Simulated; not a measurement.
# Tl16S16, PBE: a self-consistent calculation at fixed positions

Program: an electronic-structure code (development build), plane waves with its own PAW datasets. The cell is a slab in vacuum. It was generated, and needn't be a real material.

## Input

Lengths are in Å, energies in eV and positions fractional. Keys for the starting density, mixing and convergence are left out.

```yaml
crystal:
  lattice:
    - [6.5096, 0.0, 0.0]
    - [-3.30074, -5.752358, 0.0]
    - [0.0, 0.0, 38.13542929]
  atoms:
    - { symbol: Tl, position: [0.950262, 0.46897, 0.29717263] }
    - { symbol: Tl, position: [0.410968, 0.97486, 0.43942775] }
    - { symbol: Tl, position: [0.900887, 0.487965, 0.58102233] }
    - { symbol: Tl, position: [0.344046, 0.999046, 0.72684085] }
    - { symbol: Tl, position: [0.435657, 0.964013, 0.29787118] }
    - { symbol: Tl, position: [0.907401, 0.473232, 0.43998339] }
    - { symbol: Tl, position: [0.38674, 7.0e-05, 0.58219518] }
    - { symbol: Tl, position: [0.82604, 0.475255, 0.72630573] }
    - { symbol: Tl, position: [0.225616, 0.217814, 0.22288985] }
    - { symbol: Tl, position: [0.670829, 0.756396, 0.36896757] }
    - { symbol: Tl, position: [0.141797, 0.22537, 0.50954284] }
    - { symbol: Tl, position: [0.584772, 0.71023, 0.65559016] }
    - { symbol: Tl, position: [0.711633, 0.711142, 0.22514054] }
    - { symbol: Tl, position: [0.168832, 0.212757, 0.36826067] }
    - { symbol: Tl, position: [0.619111, 0.705791, 0.51633901] }
    - { symbol: Tl, position: [0.069173, 0.216974, 0.65444239] }
    - { symbol: S, position: [0.65176, 0.223262, 0.34862239] }
    - { symbol: S, position: [0.143938, 0.721933, 0.49032947] }
    - { symbol: S, position: [0.611306, 0.21557, 0.63123386] }
    - { symbol: S, position: [0.028255, 0.70115, 0.77711015] }
    - { symbol: S, position: [0.022794, 0.92571, 0.29586296] }
    - { symbol: S, position: [0.462512, 0.386084, 0.43955925] }
    - { symbol: S, position: [0.940195, 0.874435, 0.5805655] }
    - { symbol: S, position: [0.385923, 0.403454, 0.72203922] }
    - { symbol: S, position: [0.704554, 0.212443, 0.24490348] }
    - { symbol: S, position: [0.168244, 0.717521, 0.38704761] }
    - { symbol: S, position: [0.624468, 0.222679, 0.53158231] }
    - { symbol: S, position: [0.081499, 0.728658, 0.67151072] }
    - { symbol: S, position: [0.376394, 0.54908, 0.29536585] }
    - { symbol: S, position: [0.825711, 0.03603, 0.43705012] }
    - { symbol: S, position: [0.311686, 0.569181, 0.58506157] }
    - { symbol: S, position: [0.734814, 0.039588, 0.7225979] }
kpoints:
  mp_grid: { grid: [3, 3, 1], shift: [0.5, 0.0, 0.0] }
magnetization:
  spin_polarized: false
scf:
  occupations: { method: fermi_dirac }
  lower_state_search: "off"
hamiltonian:
  pseudopotentials: { kind: paw }
  xc: pbe
efield:
  axis: 3
  dipole_correction: true
basis:
  ecutwfc: 420
```

## Result

- Free energy: -197542.0142 eV per cell, -6173.1879 eV per atom (its zero depends on the PAW datasets)
- Energy extrapolated to zero smearing: -197541.8609 eV per cell
- Valence electrons: 304
- k-points at the start of the run: 5
- Spin: not polarised

Electrons near each atom are the smooth valence density's integral over a sphere (radii in Å: Tl 1.40, S 1.32). The spheres may overlap, only waves up to 11 Å⁻¹ are summed, and the values aren't ionic charges.

| Atom | Electrons |
|---|---|
| Tl 1 | 11.29 |
| Tl 2 | 11.34 |
| Tl 3 | 11.39 |
| Tl 4 | 11.30 |
| Tl 5 | 11.34 |
| Tl 6 | 11.29 |
| Tl 7 | 11.44 |
| Tl 8 | 11.33 |
| Tl 9 | 11.14 |
| Tl 10 | 11.17 |
| Tl 11 | 11.15 |
| Tl 12 | 11.15 |
| Tl 13 | 11.14 |
| Tl 14 | 11.17 |
| Tl 15 | 11.17 |
| Tl 16 | 11.15 |
| S 17 | 5.20 |
| S 18 | 5.22 |
| S 19 | 5.27 |
| S 20 | 5.11 |
| S 21 | 5.16 |
| S 22 | 5.19 |
| S 23 | 5.27 |
| S 24 | 5.16 |
| S 25 | 5.20 |
| S 26 | 5.20 |
| S 27 | 5.27 |
| S 28 | 5.14 |
| S 29 | 5.20 |
| S 30 | 5.21 |
| S 31 | 5.25 |
| S 32 | 5.21 |

Long-wave Fourier components of the smooth valence density, as its integral over the cell times exp(-iG·r), in electrons:

| h k l | d, Å | Re | Im |
|---|---|---|---|
| 0 0 1 | 38.135 | -164 | -13.7 |
| 0 0 2 | 19.068 | -35.7 | -6.70 |
| 0 0 3 | 12.712 | 41.6 | 11.3 |
| 0 0 4 | 9.534 | 29.3 | 10.4 |
| 0 0 5 | 7.627 | -11.5 | -3.49 |
| 0 0 6 | 6.356 | -26.3 | -15.1 |
| 0 1 0 | 5.752 | 1.23 | -1.53 |
| 0 1 1 | 5.688 | -5.64 | -3.82 |
| 0 1 -1 | 5.688 | 3.65 | 4.73 |
| 1 -1 0 | 5.685 | -8.81 | -14.5 |
| 1 0 0 | 5.646 | -1.16 | 0.92 |
| 1 -1 1 | 5.623 | 23.2 | -13.8 |
| 1 -1 -1 | 5.623 | 0.10 | 15.9 |
| 1 0 1 | 5.585 | 1.86 | 4.96 |

This state isn't known to be the ground state.
